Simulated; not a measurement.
# Bi4Co2, r2SCAN: a self-consistent calculation at fixed positions

Program: an electronic-structure code (development build), plane waves with its own PAW datasets. The cell is a known structure type with other elements put in, at an estimated volume. It was generated, and needn't be a real material.

## Input

Lengths are in Å, energies in eV and positions fractional. Keys for the starting density, mixing and convergence are left out.

```yaml
crystal:
  lattice:
    - [0.0, 0.0, 6.135777]
    - [3.791397, -3.791397, 3.067889]
    - [3.791397, 3.791397, -3.067889]
  atoms:
    - { symbol: Bi, position: [0.6629, 0.5, 0.8258] }
    - { symbol: Bi, position: [0.1629, 0.1742, 0.5] }
    - { symbol: Bi, position: [0.3371, 0.5, 0.1742] }
    - { symbol: Bi, position: [0.8371, 0.8258, 0.5] }
    - { symbol: Co, position: [0.25, 0.0, 0.0] }
    - { symbol: Co, position: [0.75, 0.0, 0.0] }
kpoints:
  mp_grid: { grid: [4, 4, 4], shift: [0.0, 0.5, 0.5] }
magnetization:
  spin_polarized: false
scf:
  occupations: { method: fermi_dirac }
  lower_state_search: "off"
hamiltonian:
  pseudopotentials: { kind: paw }
  xc: r2scan
basis:
  ecutwfc: 500
```

## Result

- Free energy: -59901.9606 eV per cell, -9983.6601 eV per atom (its zero depends on the PAW datasets)
- Energy extrapolated to zero smearing: -59901.7924 eV per cell
- Valence electrons: 94
- k-points at the start of the run: 11
- Spin: not polarised

Electrons near each atom are the smooth valence density's integral over a sphere (radii in Å: Bi 1.40, Co 1.39). The spheres may overlap, only waves up to 11 Å⁻¹ are summed, and the values aren't ionic charges.

| Atom | Electrons |
|---|---|
| Bi 1 | 12.67 |
| Bi 2 | 12.67 |
| Bi 3 | 12.67 |
| Bi 4 | 12.67 |
| Co 5 | 16.02 |
| Co 6 | 16.02 |

Long-wave Fourier components of the smooth valence density, as its integral over the cell times exp(-iG·r), in electrons:

| h k l | d, Å | Re | Im |
|---|---|---|---|
| 0 0 1 | 5.362 | 17.8 | 0.00 |
| 0 1 0 | 5.362 | 17.8 | 0.00 |
| 0 1 1 | 3.791 | 10.1 | 0.00 |
| 0 1 -1 | 3.791 | 10.1 | 0.00 |
| 2 1 -1 | 3.068 | 6.81 | 0.00 |
| 1 0 -2 | 2.968 | 23.6 | 0.00 |
| 1 1 -2 | 2.968 | -23.6 | 0.00 |
| 1 0 1 | 2.968 | -23.6 | 0.00 |
| 1 1 1 | 2.968 | 23.6 | 0.00 |
| 1 2 0 | 2.968 | -23.6 | 0.00 |
| 1 2 -1 | 2.968 | 23.6 | 0.00 |
| 1 -1 0 | 2.968 | 23.6 | 0.00 |
| 1 -1 -1 | 2.968 | -23.6 | 0.00 |
| 0 0 2 | 2.681 | 29.4 | 0.00 |

This state isn't known to be the ground state.
